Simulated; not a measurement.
# Rh8B4, PBE: a self-consistent calculation at fixed positions

Program: an electronic-structure code (development build), plane waves with its own PAW datasets. The cell is a slab in vacuum. It was generated, and needn't be a real material.

## Input

Lengths are in Å, energies in eV and positions fractional. Keys for the starting density, mixing and convergence are left out.

```yaml
crystal:
  lattice:
    - [5.559838, 0.0, 0.0]
    - [-0.026616, 4.079012, 0.0]
    - [0.0, 0.0, 17.032267]
  atoms:
    - { symbol: Rh, position: [0.174789, 0.243453, 0.326623] }
    - { symbol: Rh, position: [0.331111, 0.733635, 0.111442] }
    - { symbol: Rh, position: [0.612266, 0.211476, 0.024478] }
    - { symbol: Rh, position: [0.837252, 0.748662, 0.268866] }
    - { symbol: Rh, position: [0.05047, 0.213302, 0.156487] }
    - { symbol: Rh, position: [0.490939, 0.773785, 0.362009] }
    - { symbol: Rh, position: [0.571919, 0.226316, 0.19963] }
    - { symbol: Rh, position: [0.989487, 0.717783, 0.415489] }
    - { symbol: B, position: [0.734945, 0.203491, 0.316723] }
    - { symbol: B, position: [0.738239, 0.781614, 0.108498] }
    - { symbol: B, position: [0.293544, 0.301091, 0.019593] }
    - { symbol: B, position: [0.292524, 0.747063, 0.22667] }
kpoints:
  mp_grid: { grid: [3, 5, 1], shift: [0.5, 0.0, 0.0] }
magnetization:
  spin_polarized: false
scf:
  occupations: { method: fermi_dirac }
  lower_state_search: "off"
hamiltonian:
  pseudopotentials: { kind: paw }
  xc: pbe
basis:
  ecutwfc: 420
```

## Result

- Free energy: -51836.0941 eV per cell, -4319.6745 eV per atom (its zero depends on the PAW datasets)
- Energy extrapolated to zero smearing: -51835.8269 eV per cell
- Valence electrons: 148
- k-points at the start of the run: 8
- Spin: not polarised

Electrons near each atom are the smooth valence density's integral over a sphere (radii in Å: Rh 1.40, B 1.15). The spheres may overlap, only waves up to 11 Å⁻¹ are summed, and the values aren't ionic charges.

| Atom | Electrons |
|---|---|
| Rh 1 | 15.98 |
| Rh 2 | 16.36 |
| Rh 3 | 16.24 |
| Rh 4 | 16.29 |
| Rh 5 | 15.98 |
| Rh 6 | 16.05 |
| Rh 7 | 16.14 |
| Rh 8 | 15.88 |
| B 9 | 2.60 |
| B 10 | 2.27 |
| B 11 | 2.77 |
| B 12 | 2.54 |

Long-wave Fourier components of the smooth valence density, as its integral over the cell times exp(-iG·r), in electrons:

| h k l | d, Å | Re | Im |
|---|---|---|---|
| 0 0 1 | 17.032 | 13.2 | -104 |
| 0 0 2 | 8.516 | -21.8 | -0.24 |
| 0 0 3 | 5.677 | 14.5 | -20.4 |
| 1 0 0 | 5.560 | -5.03 | -1.83 |
| 1 0 1 | 5.285 | -23.1 | 0.06 |
| 1 0 -1 | 5.285 | -17.8 | 3.04 |
| 1 0 2 | 4.655 | -10.7 | 9.03 |
| 1 0 -2 | 4.655 | -5.08 | -12.4 |
| 0 0 4 | 4.258 | -18.2 | -4.16 |
| 0 1 0 | 4.079 | 6.79 | 0.49 |
| 1 0 3 | 3.972 | -27.4 | 5.65 |
| 1 0 -3 | 3.972 | 5.27 | 3.11 |
| 0 1 1 | 3.967 | 6.83 | -32.4 |
| 0 1 -1 | 3.967 | 2.11 | -22.2 |

This state isn't known to be the ground state.
